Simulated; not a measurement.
# Nb4Hf6Ge6, r2SCAN: a self-consistent calculation at fixed positions

Program: an electronic-structure code (development build), plane waves with its own PAW datasets. The cell is a known structure type with other elements put in, at an estimated volume. It was generated, and needn't be a real material.

## Input

Lengths are in Å, energies in eV and positions fractional. Keys for the starting density, mixing and convergence are left out.

```yaml
crystal:
  lattice:
    - [3.970808, 6.877637, 0.0]
    - [-3.970808, 6.877637, 0.0]
    - [0.0, 0.0, 5.490288]
  atoms:
    - { symbol: Nb, position: [0.3333, 0.3334, 0.0] }
    - { symbol: Nb, position: [0.6666, 0.6667, 0.5] }
    - { symbol: Nb, position: [0.6667, 0.6666, 0.0] }
    - { symbol: Nb, position: [0.3334, 0.3333, 0.5] }
    - { symbol: Hf, position: [0.244, 0.756, 0.25] }
    - { symbol: Hf, position: [0.244, 0.0, 0.75] }
    - { symbol: Hf, position: [0.0, 0.244, 0.25] }
    - { symbol: Hf, position: [0.756, 0.244, 0.75] }
    - { symbol: Hf, position: [0.756, 0.0, 0.25] }
    - { symbol: Hf, position: [0.0, 0.756, 0.75] }
    - { symbol: Ge, position: [0.61, 0.39, 0.25] }
    - { symbol: Ge, position: [0.61, 0.0, 0.75] }
    - { symbol: Ge, position: [0.0, 0.61, 0.25] }
    - { symbol: Ge, position: [0.39, 0.61, 0.75] }
    - { symbol: Ge, position: [0.39, 0.0, 0.25] }
    - { symbol: Ge, position: [0.0, 0.39, 0.75] }
kpoints:
  mp_grid: { grid: [3, 3, 4], shift: [0.0, 0.0, 0.0] }
magnetization:
  spin_polarized: false
scf:
  occupations: { method: fermi_dirac }
  lower_state_search: "off"
hamiltonian:
  pseudopotentials: { kind: paw }
  xc: r2scan
basis:
  ecutwfc: 500
```

## Result

- Free energy: -138481.5789 eV per cell, -8655.0987 eV per atom (its zero depends on the PAW datasets)
- Energy extrapolated to zero smearing: -138481.4104 eV per cell
- Valence electrons: 292
- k-points at the start of the run: 14
- Spin: not polarised

Electrons near each atom are the smooth valence density's integral over a sphere (radii in Å: Nb 1.40, Hf 1.40, Ge 1.40). The spheres may overlap, only waves up to 11 Å⁻¹ are summed, and the values aren't ionic charges.

| Atom | Electrons |
|---|---|
| Nb 1 | 11.35 |
| Nb 2 | 11.35 |
| Nb 3 | 11.35 |
| Nb 4 | 11.35 |
| Hf 5 | 23.90 |
| Hf 6 | 23.90 |
| Hf 7 | 23.90 |
| Hf 8 | 23.90 |
| Hf 9 | 23.90 |
| Hf 10 | 23.90 |
| Ge 11 | 13.29 |
| Ge 12 | 13.29 |
| Ge 13 | 13.29 |
| Ge 14 | 13.29 |
| Ge 15 | 13.29 |
| Ge 16 | 13.29 |

Long-wave Fourier components of the smooth valence density, as its integral over the cell times exp(-iG·r), in electrons:

| h k l | d, Å | Re | Im |
|---|---|---|---|
| 0 1 0 | 6.878 | 14.5 | 0.00 |
| 1 0 0 | 6.878 | 14.5 | 0.00 |
| 1 1 0 | 6.878 | 14.5 | 0.00 |
| 1 -1 0 | 3.971 | -32.3 | 0.00 |
| 1 2 0 | 3.971 | -32.3 | 0.00 |
| 2 1 0 | 3.971 | -32.3 | 0.00 |
| 0 2 0 | 3.439 | -24.6 | 0.00 |
| 2 0 0 | 3.439 | -24.6 | 0.00 |
| 2 2 0 | 3.439 | -24.6 | 0.00 |
| 1 -1 1 | 3.217 | 24.1 | 0.00 |
| 1 -1 -1 | 3.217 | -24.1 | 0.00 |
| 1 2 1 | 3.217 | 24.1 | 0.00 |
| 1 2 -1 | 3.217 | -24.1 | 0.00 |
| 2 1 1 | 3.217 | -24.1 | 0.00 |

This state isn't known to be the ground state.
